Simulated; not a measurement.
# Ta2Se4, PBE: a self-consistent calculation at fixed positions

Program: an electronic-structure code (development build), plane waves with its own PAW datasets. The cell is strained, with displaced atoms. It was generated, and needn't be a real material.

## Input

Lengths are in Å, energies in eV and positions fractional. Keys for the starting density, mixing and convergence are left out.

```yaml
crystal:
  lattice:
    - [3.560826, 0.011787, 0.019719]
    - [-1.770206, 3.022894, -0.032423]
    - [0.073069, -0.096544, 12.437186]
  atoms:
    - { symbol: Ta, position: [0.963628, 0.008054, 0.231166] }
    - { symbol: Ta, position: [0.969913, 0.997262, 0.74543] }
    - { symbol: Se, position: [0.336227, 0.640361, 0.112241] }
    - { symbol: Se, position: [0.64286, 0.332487, 0.629608] }
    - { symbol: Se, position: [0.359993, 0.715052, 0.387792] }
    - { symbol: Se, position: [0.646794, 0.27563, 0.881123] }
kpoints:
  mp_grid: { grid: [6, 6, 2], shift: [0.0, 0.0, 0.5] }
magnetization:
  spin_polarized: false
scf:
  occupations: { method: fermi_dirac }
  lower_state_search: "off"
hamiltonian:
  pseudopotentials: { kind: paw }
  xc: pbe
basis:
  ecutwfc: 420
```

## Result

- Free energy: -41744.5574 eV per cell, -6957.4262 eV per atom (its zero depends on the PAW datasets)
- Energy extrapolated to zero smearing: -41744.4813 eV per cell
- Valence electrons: 90
- k-points at the start of the run: 36
- Spin: not polarised

Electrons near each atom are the smooth valence density's integral over a sphere (radii in Å: Ta 1.40, Se 1.40). The spheres may overlap, only waves up to 11 Å⁻¹ are summed, and the values aren't ionic charges.

| Atom | Electrons |
|---|---|
| Ta 1 | 11.15 |
| Ta 2 | 11.34 |
| Se 3 | 15.30 |
| Se 4 | 15.34 |
| Se 5 | 14.92 |
| Se 6 | 15.15 |

Long-wave Fourier components of the smooth valence density, as its integral over the cell times exp(-iG·r), in electrons:

| h k l | d, Å | Re | Im |
|---|---|---|---|
| 0 0 1 | 12.435 | 1.83 | 1.80 |
| 0 0 2 | 6.218 | -16.4 | -3.09 |
| 0 0 3 | 4.145 | -0.43 | -4.18 |
| 0 0 4 | 3.109 | -30.4 | 6.89 |
| 1 0 0 | 3.079 | -13.2 | 2.30 |
| 1 -1 0 | 3.060 | -9.13 | 3.83 |
| 0 1 0 | 3.029 | -3.35 | -1.44 |
| 1 0 1 | 2.990 | -21.9 | -1.20 |
| 1 0 -1 | 2.987 | 24.7 | 1.08 |
| 1 -1 1 | 2.984 | 25.7 | 1.49 |
| 1 -1 -1 | 2.960 | -25.3 | 3.75 |
| 0 1 -1 | 2.953 | -26.3 | -4.08 |
| 0 1 1 | 2.932 | 25.3 | -2.10 |
| 1 -1 2 | 2.765 | -13.2 | -7.58 |

This state isn't known to be the ground state.
